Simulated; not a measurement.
# CdOs3N, a composed functional: a self-consistent calculation at fixed positions

Program: an electronic-structure code (development build), plane waves with its own PAW datasets. The cell is a known structure type with other elements put in, then strained and with its atoms displaced. It was generated, and needn't be a real material.

## Input

Lengths are in Å, energies in eV and positions fractional. Keys for the starting density, mixing and convergence are left out.

```yaml
crystal:
  lattice:
    - [4.113652, -0.010417, 0.067487]
    - [-0.010417, 4.092633, 0.01987]
    - [0.067487, 0.01987, 4.037999]
  atoms:
    - { symbol: Cd, position: [0.039007, 0.032637, 0.020094] }
    - { symbol: Os, position: [0.041758, 0.511582, 0.519125] }
    - { symbol: Os, position: [0.506619, 0.035198, 0.508497] }
    - { symbol: Os, position: [0.476704, 0.54773, 0.038777] }
    - { symbol: "N", position: [0.457014, 0.511909, 0.483989] }
kpoints:
  mp_grid: { grid: [5, 5, 5], shift: [0.0, 0.0, 0.0] }
magnetization:
  spin_polarized: false
scf:
  occupations: { method: fermi_dirac }
  lower_state_search: "off"
hamiltonian:
  pseudopotentials: { kind: paw }
  xc: { exchange: r2scan, correlation: pbe }
basis:
  ecutwfc: 500
```

## Result

- Free energy: -42834.3326 eV per cell, -8566.8665 eV per atom (its zero depends on the PAW datasets)
- Energy extrapolated to zero smearing: -42834.2854 eV per cell
- Valence electrons: 73
- k-points at the start of the run: 63
- Spin: not polarised

Electrons near each atom are the smooth valence density's integral over a sphere (radii in Å: Cd 1.40, Os 1.40, N 1.02). The spheres may overlap, only waves up to 11 Å⁻¹ are summed, and the values aren't ionic charges.

| Atom | Electrons |
|---|---|
| Cd 1 | 19.08 |
| Os 2 | 15.57 |
| Os 3 | 15.14 |
| Os 4 | 15.41 |
| N 5 | 5.79 |

Long-wave Fourier components of the smooth valence density, as its integral over the cell times exp(-iG·r), in electrons:

| h k l | d, Å | Re | Im |
|---|---|---|---|
| 1 0 0 | 4.112 | -0.18 | -9.23 |
| 0 1 0 | 4.092 | 0.40 | -1.25 |
| 0 0 1 | 4.036 | 0.13 | -3.22 |
| 1 0 1 | 2.929 | 7.02 | -0.19 |
| 1 -1 0 | 2.908 | 6.70 | 4.51 |
| 1 1 0 | 2.893 | 6.80 | -1.17 |
| 0 1 1 | 2.888 | 8.19 | 1.15 |
| 0 1 -1 | 2.860 | 7.47 | 0.76 |
| 1 0 -1 | 2.834 | 8.02 | -2.95 |
| 1 1 1 | 2.386 | 25.8 | -14.8 |
| 1 -1 1 | 2.378 | 28.5 | -2.90 |
| 1 -1 -1 | 2.341 | 26.7 | 5.64 |
| 1 1 -1 | 2.318 | 27.1 | -5.90 |
| 2 0 0 | 2.056 | 25.5 | -5.11 |

This state isn't known to be the ground state.
